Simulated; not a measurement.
# TeClBi, a composed functional: a self-consistent calculation at fixed positions

Program: an electronic-structure code (development build), plane waves with its own PAW datasets. The cell is a known structure type with other elements put in, then strained and with its atoms displaced. It was generated, and needn't be a real material.

## Input

Lengths are in Å, energies in eV and positions fractional. Keys for the starting density, mixing and convergence are left out.

```yaml
crystal:
  lattice:
    - [4.22304, -0.013601, 0.009227]
    - [-2.123298, 3.65447, -0.005438]
    - [0.014511, -0.001497, 6.622064]
  atoms:
    - { symbol: Te, position: [0.688332, 0.32132, 0.42914] }
    - { symbol: Cl, position: [0.337421, 0.639098, 0.715517] }
    - { symbol: Bi, position: [0.991105, 0.985852, 0.981731] }
kpoints:
  mp_grid: { grid: [3, 3, 2], shift: [0, 0, 0] }
magnetization:
  spin_polarized: false
scf:
  occupations: { method: fermi_dirac }
hamiltonian:
  pseudopotentials: { kind: paw }
  xc:
    exchange: hjs_pbesol
    correlation: pbesol
    exx: { coeff: 0.248, omega: 0.245 }
basis:
  ecutwfc: 420
```

## Result

The hybrid ran on the mesh above. Its free energy and density were then corrected to a 5×5×3 mesh, by adding the change that a PBEsol run showed between the two meshes.

- Free energy: -20277.0640 eV per cell, -6759.0213 eV per atom (its zero depends on the PAW datasets)
- Valence electrons: 38
- k-points at the start of the run: 10
- Spin: not polarised

Electrons near each atom are the smooth valence density's integral over a sphere (radii in Å: Te 1.40, Cl 1.28, Bi 1.40). The spheres may overlap, only waves up to 11 Å⁻¹ are summed, and the values aren't ionic charges.

| Atom | Electrons |
|---|---|
| Te 1 | 13.83 |
| Cl 2 | 6.12 |
| Bi 3 | 12.48 |

Long-wave Fourier components of the smooth valence density, as the integral over the cell of the density times exp(-iG·r), in electrons:

| h k l | d, Å | Re | Im |
|---|---|---|---|
| 0 0 1 | 6.622 | -1.41 | 1.19 |
| 1 -1 0 | 3.665 | 0.67 | -4.20 |
| 0 1 0 | 3.648 | 1.81 | -5.56 |
| 1 0 0 | 3.645 | 2.93 | 6.80 |
| 0 0 2 | 3.311 | 11.1 | 8.28 |
| 1 -1 1 | 3.212 | 7.82 | 8.17 |
| 1 -1 -1 | 3.201 | 21.0 | 2.93 |
| 1 0 1 | 3.198 | 19.0 | -6.44 |
| 0 1 -1 | 3.196 | 19.3 | 7.67 |
| 0 1 1 | 3.194 | 5.81 | 8.50 |
| 1 0 -1 | 3.188 | 4.94 | -7.65 |
| 1 -1 2 | 2.462 | 8.89 | -8.16 |
| 1 0 2 | 2.455 | -1.07 | 6.43 |
| 0 1 -2 | 2.452 | -0.59 | -5.02 |

This state isn't known to be the ground state.
